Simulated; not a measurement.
# Lu, a composed functional: a self-consistent calculation at fixed positions

Program: an electronic-structure code (development build), plane waves with its own PAW datasets. The system is an isolated atom, molecule or cluster in a periodic box.

## Input

Lengths are in Å, energies in eV and positions fractional. Keys for the starting density, mixing and convergence are left out.

```yaml
crystal:
  lattice:
    - [10.9925, 0.0, 0.0]
    - [0.0, 10.486102, 0.0]
    - [0.0, 0.0, 10.435479]
  atoms:
    - { symbol: Lu, position: [0.5, 0.5, 0.5], spin: 1.0 }
kpoints:
  mp_grid: { grid: [1, 1, 1], shift: [0.0, 0.0, 0.0] }
magnetization:
  spin_polarized: true
scf:
  occupations: { method: fermi_dirac, width: 0.0356 }
hamiltonian:
  pseudopotentials: { kind: paw }
  xc:
    exchange: { pbe: { weight: 1.0, kappa: 0.78, mu: 0.2514 } }
    correlation: { pbe: { weight: 1.0, beta: 0.0889 } }
basis:
  ecutwfc: 420
```

## Result

- Free energy: -14758.8085 eV per cell, -14758.8085 eV per atom (its zero depends on the PAW datasets)
- Energy extrapolated to zero smearing: -14758.8075 eV per cell
- Valence electrons: 25
- k-points at the start of the run: 1
- Spin: collinear
- Total spin moment of the cell: about 1.0 μB

Electrons near each atom are the smooth valence density's integral over a sphere (radii in Å: Lu 1.40). The spheres may overlap, only waves up to 11 Å⁻¹ are summed, and the values aren't ionic charges. The spin moments are the program's own, from other spheres that don't overlap.

| Atom | Electrons | Spin moment, μB |
|---|---|---|
| Lu 1 | 22.71 | 0.99 |

Long-wave Fourier components of the smooth valence density, as its integral over the cell times exp(-iG·r), in electrons:

| h k l | d, Å | Re | Im |
|---|---|---|---|
| 1 0 0 | 10.992 | -24.0 | 0.00 |
| 0 1 0 | 10.486 | -23.9 | 0.00 |
| 0 0 1 | 10.435 | -24.0 | 0.00 |
| 1 1 0 | 7.588 | 23.0 | 0.00 |
| 1 -1 0 | 7.588 | 23.0 | 0.00 |
| 1 0 1 | 7.568 | 23.1 | 0.00 |
| 1 0 -1 | 7.568 | 23.1 | 0.00 |
| 0 1 1 | 7.397 | 23.0 | 0.00 |
| 0 1 -1 | 7.397 | 23.0 | 0.00 |
| 1 1 1 | 6.137 | -22.2 | 0.00 |
| 1 1 -1 | 6.137 | -22.2 | 0.00 |
| 1 -1 1 | 6.137 | -22.2 | 0.00 |
| 1 -1 -1 | 6.137 | -22.2 | 0.00 |
| 2 0 0 | 5.496 | 21.7 | 0.00 |

A later search on this cell and these settings reached a state 1.3 meV per atom lower, so the state above isn't the ground state.
